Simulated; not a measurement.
# Mg4Bi4Ca2, PBE: a self-consistent calculation at fixed positions

Program: an electronic-structure code (development build), plane waves with its own PAW datasets. The cell is strained, with displaced atoms. It was generated, and needn't be a real material.

## Input

Lengths are in Å, energies in eV and positions fractional. Keys for the starting density, mixing and convergence are left out.

```yaml
crystal:
  lattice:
    - [6.979843, 4.044741, 0.26713]
    - [-2.410616, 4.190237, -0.187802]
    - [0.369332, -0.13887, 7.561521]
  atoms:
    - { symbol: Mg, position: [0.159295, 0.538092, 0.653835] }
    - { symbol: Mg, position: [0.640004, 0.001318, 0.631244] }
    - { symbol: Mg, position: [0.352683, 0.939527, 0.368068] }
    - { symbol: Mg, position: [0.791012, 0.411345, 0.383405] }
    - { symbol: Bi, position: [0.167316, 0.496404, 0.212977] }
    - { symbol: Bi, position: [0.67731, 0.065444, 0.20223] }
    - { symbol: Bi, position: [0.339786, 0.922148, 0.817106] }
    - { symbol: Bi, position: [0.872879, 0.473787, 0.723799] }
    - { symbol: Ca, position: [0.982679, 0.026583, 0.996779] }
    - { symbol: Ca, position: [0.49841, 0.538152, 0.013671] }
kpoints:
  mp_grid: { grid: [3, 4, 3], shift: [0.5, 0.5, 0.0] }
magnetization:
  spin_polarized: false
scf:
  occupations: { method: fermi_dirac }
  lower_state_search: "off"
hamiltonian:
  pseudopotentials: { kind: paw }
  xc: pbe
basis:
  ecutwfc: 420
```

## Result

- Free energy: -60916.2201 eV per cell, -6091.6220 eV per atom (its zero depends on the PAW datasets)
- Energy extrapolated to zero smearing: -60916.2145 eV per cell
- Valence electrons: 120
- k-points at the start of the run: 18
- Spin: not polarised

Electrons near each atom are the smooth valence density's integral over a sphere (radii in Å: Mg 1.40, Bi 1.40, Ca 1.40). The spheres may overlap, only waves up to 11 Å⁻¹ are summed, and the values aren't ionic charges.

| Atom | Electrons |
|---|---|
| Mg 1 | 9.14 |
| Mg 2 | 8.83 |
| Mg 3 | 8.81 |
| Mg 4 | 9.21 |
| Bi 5 | 12.99 |
| Bi 6 | 13.19 |
| Bi 7 | 13.09 |
| Bi 8 | 13.15 |
| Ca 9 | 8.49 |
| Ca 10 | 8.52 |

Long-wave Fourier components of the smooth valence density, as its integral over the cell times exp(-iG·r), in electrons:

| h k l | d, Å | Re | Im |
|---|---|---|---|
| 1 0 0 | 8.054 | -1.18 | 0.39 |
| 0 0 1 | 7.532 | 3.35 | 0.38 |
| 1 0 1 | 5.693 | 1.12 | -1.36 |
| 1 0 -1 | 5.327 | -3.82 | -10.6 |
| 0 1 0 | 4.823 | -1.16 | -0.20 |
| 0 1 -1 | 4.216 | 14.3 | 3.17 |
| 1 1 0 | 4.151 | -6.24 | -3.17 |
| 1 -1 0 | 4.125 | -40.8 | 10.3 |
| 2 0 0 | 4.027 | -16.5 | 0.84 |
| 0 1 1 | 3.923 | -4.00 | 0.10 |
| 1 -1 1 | 3.784 | 32.1 | 1.97 |
| 0 0 2 | 3.766 | -23.0 | -6.25 |
| 1 1 -1 | 3.688 | 3.21 | 9.45 |
| 2 0 1 | 3.653 | 3.78 | 8.89 |

This state isn't known to be the ground state.
